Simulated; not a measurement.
# K2PtBr6, PBEsol with spin-orbit coupling: a self-consistent calculation at fixed positions

Program: an electronic-structure code (development build), plane waves with its own PAW datasets. The cell is a known structure type with other elements put in, then strained and with its atoms displaced. It was generated, and needn't be a real material.

## Input

Lengths are in Å, energies in eV and positions fractional. Keys for the starting density, mixing and convergence are left out.

```yaml
crystal:
  lattice:
    - [0.178165, 5.223055, 5.054372]
    - [5.406608, 0.047099, 5.185438]
    - [5.336813, 5.284327, 0.116894]
  atoms:
    - { symbol: K, position: [0.26195, 0.246759, 0.250641] }
    - { symbol: K, position: [0.75661, 0.760118, 0.74445] }
    - { symbol: Pt, position: [0.99655, 0.008258, 0.993882] }
    - { symbol: Br, position: [0.751884, 0.23781, 0.238741] }
    - { symbol: Br, position: [0.245868, 0.745755, 0.233083] }
    - { symbol: Br, position: [0.235175, 0.747937, 0.772595] }
    - { symbol: Br, position: [0.765327, 0.24252, 0.751638] }
    - { symbol: Br, position: [0.238367, 0.254298, 0.750477] }
    - { symbol: Br, position: [0.75901, 0.763548, 0.22635] }
kpoints:
  mp_grid: { grid: [3, 3, 3], shift: [0.0, 0.5, 0.0] }
magnetization:
  noncollinear: true
  spin_orbit: true
scf:
  occupations: { method: fermi_dirac, width: 0.0306 }
hamiltonian:
  pseudopotentials: { kind: paw_fr }
  xc: pbesol
basis:
  ecutwfc: 420
```

## Result

- Free energy: -31879.6050 eV per cell, -3542.1783 eV per atom (its zero depends on the PAW datasets)
- Energy extrapolated to zero smearing: -31879.6050 eV per cell
- Valence electrons: 78
- k-points at the start of the run: 14
- Spin: spinor wavefunctions, with every site's spin moment under 0.01 μB

Electrons near each atom are the smooth valence density's integral over a sphere (radii in Å: K 1.40, Pt 1.40, Br 1.40). The spheres may overlap, only waves up to 11 Å⁻¹ are summed, and the values aren't ionic charges.

| Atom | Electrons |
|---|---|
| K 1 | 7.78 |
| K 2 | 7.78 |
| Pt 3 | 16.98 |
| Br 4 | 6.06 |
| Br 5 | 6.04 |
| Br 6 | 6.03 |
| Br 7 | 6.07 |
| Br 8 | 6.08 |
| Br 9 | 6.09 |

Long-wave Fourier components of the smooth valence density, as its integral over the cell times exp(-iG·r), in electrons:

| h k l | d, Å | Re | Im |
|---|---|---|---|
| 1 1 1 | 6.122 | 18.0 | 0.25 |
| 0 1 0 | 6.052 | 17.0 | -0.79 |
| 0 0 1 | 5.939 | 17.9 | 0.64 |
| 1 0 0 | 5.848 | 17.2 | 0.34 |
| 0 1 1 | 5.277 | 11.3 | 0.85 |
| 1 0 1 | 5.229 | 11.2 | 2.28 |
| 1 1 0 | 5.057 | 11.0 | 2.06 |
| 1 1 2 | 3.754 | 16.7 | -0.12 |
| 1 2 1 | 3.742 | 16.4 | -1.42 |
| 1 -1 0 | 3.677 | 16.3 | 1.58 |
| 0 1 -1 | 3.642 | 16.3 | 0.11 |
| 2 1 1 | 3.629 | 16.3 | -0.76 |
| 1 0 -1 | 3.567 | 16.3 | -1.75 |
| 1 2 2 | 3.228 | 11.1 | -0.04 |

This state isn't known to be the ground state.
